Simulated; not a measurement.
# Cd3Nb, a composed functional: a self-consistent calculation at fixed positions

Program: an electronic-structure code (development build), plane waves with its own PAW datasets. The cell is strained, with displaced atoms. It was generated, and needn't be a real material.

## Input

Lengths are in Å, energies in eV and positions fractional. Keys for the starting density, mixing and convergence are left out.

```yaml
crystal:
  lattice:
    - [4.023262, 0.01582, -0.212044]
    - [0.01582, 4.213948, -0.159033]
    - [-0.212044, -0.159033, 4.053977]
  atoms:
    - { symbol: Cd, position: [0.021231, 0.526529, 0.493101] }
    - { symbol: Cd, position: [0.476976, 0.998668, 0.477645] }
    - { symbol: Cd, position: [0.525304, 0.477291, 0.978952] }
    - { symbol: Nb, position: [0.966191, 0.999206, 0.002803] }
kpoints:
  mp_grid: { grid: [3, 3, 3], shift: [0, 0, 0] }
magnetization:
  spin_polarized: false
scf:
  occupations: { method: cold, width: 0.1014 }
hamiltonian:
  pseudopotentials: { kind: paw }
  xc:
    exchange: pbe
    correlation: pbe
    exx: { coeff: 0.485, omega: 0.141 }
basis:
  ecutwfc: 420
```

## Result

The hybrid ran on the mesh above. Its free energy and density were then corrected to a 5×4×5 mesh, by adding the change that a PBE run showed between the two meshes.

- Free energy: -29339.4623 eV per cell, -7334.8656 eV per atom (its zero depends on the PAW datasets)
- Valence electrons: 73
- k-points at the start of the run: 14
- Spin: not polarised

Electrons near each atom are the smooth valence density's integral over a sphere (radii in Å: Cd 1.40, Nb 1.40). The spheres may overlap, only waves up to 11 Å⁻¹ are summed, and the values aren't ionic charges.

| Atom | Electrons |
|---|---|
| Cd 1 | 19.13 |
| Cd 2 | 19.17 |
| Cd 3 | 19.15 |
| Nb 4 | 11.32 |

Long-wave Fourier components of the smooth valence density, as its integral over the cell times exp(-iG·r), in electrons:

| h k l | d, Å | Re | Im |
|---|---|---|---|
| 0 1 0 | 4.205 | -6.56 | 0.56 |
| 0 0 1 | 4.029 | -6.93 | -0.97 |
| 1 0 0 | 4.007 | -6.93 | -0.01 |
| 0 1 -1 | 3.026 | -7.00 | -1.02 |
| 1 0 -1 | 3.002 | -6.21 | 7.85 |
| 1 1 0 | 2.903 | -6.19 | 3.07 |
| 1 -1 0 | 2.898 | -7.43 | -4.83 |
| 0 1 1 | 2.804 | -6.26 | -7.06 |
| 1 0 1 | 2.703 | -7.32 | 6.09 |
| 1 1 -1 | 2.513 | 39.6 | -4.31 |
| 1 -1 -1 | 2.379 | 37.2 | -3.76 |
| 1 -1 1 | 2.328 | 36.7 | 2.85 |
| 1 1 1 | 2.224 | 34.6 | 2.44 |
| 0 2 0 | 2.102 | 32.4 | -0.24 |

This state isn't known to be the ground state.
